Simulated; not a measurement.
# Co2I2Zn, r2SCAN: a self-consistent calculation at fixed positions

Program: an electronic-structure code (development build), plane waves with its own PAW datasets. The cell is a known structure type with other elements put in, at an estimated volume. It was generated, and needn't be a real material.

## Input

Lengths are in Å, energies in eV and positions fractional. Keys for the starting density, mixing and convergence are left out.

```yaml
crystal:
  lattice:
    - [0.0, 3.934496, 0.0]
    - [3.934496, 0.0, 0.0]
    - [1.967248, 1.967248, -8.379145]
  atoms:
    - { symbol: Co, position: [0.37347, 0.37347, 0.25306] }
    - { symbol: Co, position: [0.62653, 0.62653, 0.74694] }
    - { symbol: I, position: [0.75, 0.25, 0.5] }
    - { symbol: I, position: [0.25, 0.75, 0.5] }
    - { symbol: Zn, position: [0.0, 0.0, 0.0] }
kpoints:
  mp_grid: { grid: [5, 5, 2], shift: [0.5, 0.5, 0.0] }
magnetization:
  spin_polarized: false
scf:
  occupations: { method: fermi_dirac }
  lower_state_search: "off"
hamiltonian:
  pseudopotentials: { kind: paw }
  xc: r2scan
basis:
  ecutwfc: 500
```

## Result

- Free energy: -28632.3587 eV per cell, -5726.4717 eV per atom (its zero depends on the PAW datasets)
- Energy extrapolated to zero smearing: -28632.1820 eV per cell
- Valence electrons: 80
- k-points at the start of the run: 18
- Spin: not polarised

Electrons near each atom are the smooth valence density's integral over a sphere (radii in Å: Co 1.39, I 1.40, Zn 1.40). The spheres may overlap, only waves up to 11 Å⁻¹ are summed, and the values aren't ionic charges.

| Atom | Electrons |
|---|---|
| Co 1 | 16.04 |
| Co 2 | 16.04 |
| I 3 | 15.31 |
| I 4 | 15.31 |
| Zn 5 | 10.70 |

Long-wave Fourier components of the smooth valence density, as its integral over the cell times exp(-iG·r), in electrons:

| h k l | d, Å | Re | Im |
|---|---|---|---|
| 0 0 1 | 8.379 | -20.5 | 0.00 |
| 0 0 2 | 4.190 | 6.18 | 0.00 |
| 0 1 0 | 3.830 | -10.1 | 0.00 |
| 0 1 1 | 3.830 | -10.1 | 0.00 |
| 1 0 0 | 3.830 | -10.1 | 0.00 |
| 1 0 1 | 3.830 | -10.1 | 0.00 |
| 0 1 2 | 3.217 | 27.7 | 0.00 |
| 0 1 -1 | 3.217 | 27.7 | 0.00 |
| 1 0 2 | 3.217 | 27.7 | 0.00 |
| 1 0 -1 | 3.217 | 27.7 | 0.00 |
| 0 0 3 | 2.793 | -9.21 | 0.00 |
| 1 1 1 | 2.782 | 13.4 | 0.00 |
| 1 -1 0 | 2.782 | 13.4 | 0.00 |
| 1 1 0 | 2.640 | 25.2 | 0.00 |

This state isn't known to be the ground state.
